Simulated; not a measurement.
# Rh4Ga4Nb4, a composed functional: a self-consistent calculation at fixed positions

Program: an electronic-structure code (development build), plane waves with its own PAW datasets. The cell is a known structure type with other elements put in, at an estimated volume. It was generated, and needn't be a real material.

## Input

Lengths are in Å, energies in eV and positions fractional. Keys for the starting density, mixing and convergence are left out.

```yaml
crystal:
  lattice:
    - [6.502251, 0.0, 0.0]
    - [0.0, 3.817115, 0.0]
    - [0.0, 0.0, 7.42721]
  atoms:
    - { symbol: Rh, position: [0.1456, 0.25, 0.5617] }
    - { symbol: Rh, position: [0.3544, 0.75, 0.0617] }
    - { symbol: Rh, position: [0.6456, 0.25, 0.9383] }
    - { symbol: Rh, position: [0.8544, 0.75, 0.4383] }
    - { symbol: Ga, position: [0.7693, 0.25, 0.6284] }
    - { symbol: Ga, position: [0.7307, 0.75, 0.1284] }
    - { symbol: Ga, position: [0.2693, 0.25, 0.8716] }
    - { symbol: Ga, position: [0.2307, 0.75, 0.3716] }
    - { symbol: Nb, position: [0.0257, 0.25, 0.1735] }
    - { symbol: Nb, position: [0.4743, 0.75, 0.6735] }
    - { symbol: Nb, position: [0.5257, 0.25, 0.3265] }
    - { symbol: Nb, position: [0.9743, 0.75, 0.8265] }
kpoints:
  mp_grid: { grid: [3, 5, 3], shift: [0.0, 0.5, 0.0] }
magnetization:
  spin_polarized: false
scf:
  occupations: { method: fermi_dirac, width: 0.0527 }
  lower_state_search: "off"
hamiltonian:
  pseudopotentials: { kind: paw }
  xc: { exchange: rpw86, correlation: pbe }
basis:
  ecutwfc: 420
```

## Result

- Free energy: -59413.8367 eV per cell, -4951.1531 eV per atom (its zero depends on the PAW datasets)
- Energy extrapolated to zero smearing: -59413.8011 eV per cell
- Valence electrons: 172
- k-points at the start of the run: 12
- Spin: not polarised

Electrons near each atom are the smooth valence density's integral over a sphere (radii in Å: Rh 1.40, Ga 1.40, Nb 1.40). The spheres may overlap, only waves up to 11 Å⁻¹ are summed, and the values aren't ionic charges.

| Atom | Electrons |
|---|---|
| Rh 1 | 16.51 |
| Rh 2 | 16.51 |
| Rh 3 | 16.51 |
| Rh 4 | 16.51 |
| Ga 5 | 12.80 |
| Ga 6 | 12.80 |
| Ga 7 | 12.80 |
| Ga 8 | 12.80 |
| Nb 9 | 11.24 |
| Nb 10 | 11.24 |
| Nb 11 | 11.24 |
| Nb 12 | 11.24 |

Long-wave Fourier components of the smooth valence density, as its integral over the cell times exp(-iG·r), in electrons:

| h k l | d, Å | Re | Im |
|---|---|---|---|
| 1 0 1 | 4.892 | -17.5 | 0.00 |
| 1 0 -1 | 4.892 | -17.5 | 0.00 |
| 0 0 2 | 3.714 | 15.0 | 0.00 |
| 0 1 1 | 3.395 | 18.7 | 0.00 |
| 0 1 -1 | 3.395 | -18.7 | 0.00 |
| 2 0 0 | 3.251 | -20.8 | 0.00 |
| 1 0 2 | 3.225 | 8.50 | 0.00 |
| 1 0 -2 | 3.225 | -8.50 | 0.00 |
| 1 1 1 | 3.010 | 4.49 | 0.00 |
| 1 1 -1 | 3.010 | 4.49 | 0.00 |
| 1 -1 1 | 3.010 | -4.49 | 0.00 |
| 1 -1 -1 | 3.010 | -4.49 | 0.00 |
| 2 0 1 | 2.978 | 1.77 | 0.00 |
| 2 0 -1 | 2.978 | -1.77 | 0.00 |

This state isn't known to be the ground state.
